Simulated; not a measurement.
# GeMg2, r2SCAN: a self-consistent calculation at fixed positions

Program: an electronic-structure code (development build), plane waves with its own PAW datasets. The cell is strained, with displaced atoms. It was generated, and needn't be a real material.

## Input

Lengths are in Å, energies in eV and positions fractional. Keys for the starting density, mixing and convergence are left out.

```yaml
crystal:
  lattice:
    - [0.012797, 3.244742, 3.261505]
    - [3.294068, -0.023489, 3.29779]
    - [3.273837, 3.260797, -0.003258]
  atoms:
    - { symbol: Ge, position: [0.942252, 0.056558, 0.996263] }
    - { symbol: Mg, position: [0.293108, 0.246983, 0.248064] }
    - { symbol: Mg, position: [0.765897, 0.772258, 0.738341] }
kpoints:
  mp_grid: { grid: [5, 5, 5], shift: [0.0, 0.5, 0.0] }
magnetization:
  spin_polarized: false
scf:
  occupations: { method: fermi_dirac }
  lower_state_search: "off"
hamiltonian:
  pseudopotentials: { kind: paw }
  xc: r2scan
basis:
  ecutwfc: 500
```

## Result

- Free energy: -8156.3807 eV per cell, -2718.7936 eV per atom (its zero depends on the PAW datasets)
- Energy extrapolated to zero smearing: -8156.3799 eV per cell
- Valence electrons: 34
- k-points at the start of the run: 63
- Spin: not polarised

Electrons near each atom are the smooth valence density's integral over a sphere (radii in Å: Ge 1.40, Mg 1.40). The spheres may overlap, only waves up to 11 Å⁻¹ are summed, and the values aren't ionic charges.

| Atom | Electrons |
|---|---|
| Ge 1 | 13.06 |
| Mg 2 | 8.88 |
| Mg 3 | 8.82 |

Long-wave Fourier components of the smooth valence density, as the integral over the cell of the density times exp(-iG·r), in electrons:

| h k l | d, Å | Re | Im |
|---|---|---|---|
| 0 1 0 | 3.812 | 11.6 | -3.94 |
| 0 0 1 | 3.781 | 10.6 | 0.24 |
| 1 1 1 | 3.775 | 11.6 | 0.24 |
| 1 0 0 | 3.756 | 8.97 | 4.20 |
| 1 1 0 | 3.281 | -3.94 | 3.66 |
| 0 1 1 | 3.277 | -4.93 | -3.11 |
| 1 0 1 | 3.264 | -4.90 | 5.96 |
| 1 2 1 | 2.330 | 19.8 | -5.85 |
| 0 1 -1 | 2.328 | 19.9 | -4.28 |
| 1 -1 0 | 2.315 | 18.3 | 3.76 |
| 1 1 2 | 2.310 | 20.3 | -1.56 |
| 1 0 -1 | 2.307 | 19.7 | -0.14 |
| 2 1 1 | 2.300 | 18.8 | -1.62 |
| 1 2 0 | 1.990 | 5.91 | -2.12 |

This state isn't known to be the ground state.
